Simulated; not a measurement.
# Ce2Ti4, HSE06: a self-consistent calculation at fixed positions

Program: an electronic-structure code (development build), plane waves with its own PAW datasets. The cell is a known structure type with other elements put in, at an estimated volume. It was generated, and needn't be a real material.

## Input

Lengths are in Å, energies in eV and positions fractional. Keys for the starting density, mixing and convergence are left out.

```yaml
crystal:
  lattice:
    - [0.0, 3.857132, 3.857132]
    - [3.857132, 0.0, 3.857132]
    - [3.857132, 3.857132, 0.0]
  atoms:
    - { symbol: Ce, position: [0.0, 0.0, 0.0], spin: 1.0 }
    - { symbol: Ce, position: [0.25, 0.25, 0.25], spin: 1.0 }
    - { symbol: Ti, position: [0.625, 0.625, 0.625], spin: -1.0 }
    - { symbol: Ti, position: [0.125, 0.625, 0.625], spin: 1.0 }
    - { symbol: Ti, position: [0.625, 0.625, 0.125], spin: 1.0 }
    - { symbol: Ti, position: [0.625, 0.125, 0.625], spin: -1.0 }
kpoints:
  mp_grid: { grid: [4, 4, 4], shift: [0, 0, 0] }
magnetization:
  spin_polarized: true
scf:
  occupations: { method: fermi_dirac, width: 0.0278 }
hamiltonian:
  pseudopotentials: { kind: paw }
  xc: hse06
basis:
  ecutwfc: 420
```

## Result

- Free energy: -23150.1444 eV per cell, -3858.3574 eV per atom (its zero depends on the PAW datasets)
- Energy extrapolated to zero smearing: -23150.1384 eV per cell
- Valence electrons: 72
- k-points at the start of the run: 18
- Spin: collinear
- Total spin moment of the cell: about 4.1 μB

Electrons near each atom are the smooth valence density's integral over a sphere (radii in Å: Ce 1.40, Ti 1.40). The spheres may overlap, only waves up to 11 Å⁻¹ are summed, and the values aren't ionic charges. The spin moments are the program's own, from other spheres that don't overlap.

| Atom | Electrons | Spin moment, μB |
|---|---|---|
| Ce 1 | 9.52 | 0.15 |
| Ce 2 | 9.52 | 0.15 |
| Ti 3 | 11.09 | 0.66 |
| Ti 4 | 11.09 | 0.66 |
| Ti 5 | 11.09 | 0.66 |
| Ti 6 | 11.09 | 0.66 |

Long-wave Fourier components of the smooth valence density, as its integral over the cell times exp(-iG·r), in electrons:

| h k l | d, Å | Re | Im |
|---|---|---|---|
| 0 0 1 | 4.454 | -5.72 | 5.72 |
| 0 1 0 | 4.454 | -5.72 | 5.72 |
| 1 0 0 | 4.454 | -5.72 | 5.72 |
| 1 1 1 | 4.454 | -5.72 | -5.72 |
| 0 1 -1 | 2.727 | 7.45 | 0.00 |
| 1 0 -1 | 2.727 | 7.45 | 0.00 |
| 1 1 2 | 2.727 | 7.45 | 0.00 |
| 1 -1 0 | 2.727 | 7.45 | 0.00 |
| 1 2 1 | 2.727 | 7.45 | 0.00 |
| 2 1 1 | 2.727 | 7.45 | 0.00 |
| 0 1 2 | 2.326 | 10.4 | 10.4 |
| 0 2 1 | 2.326 | 10.4 | 10.4 |
| 1 0 2 | 2.326 | 10.4 | 10.4 |
| 1 1 -1 | 2.326 | 10.4 | -10.4 |

This state isn't known to be the ground state. A hybrid can settle in a wrong state on a partly filled d or f shell, so these values are doubtful.
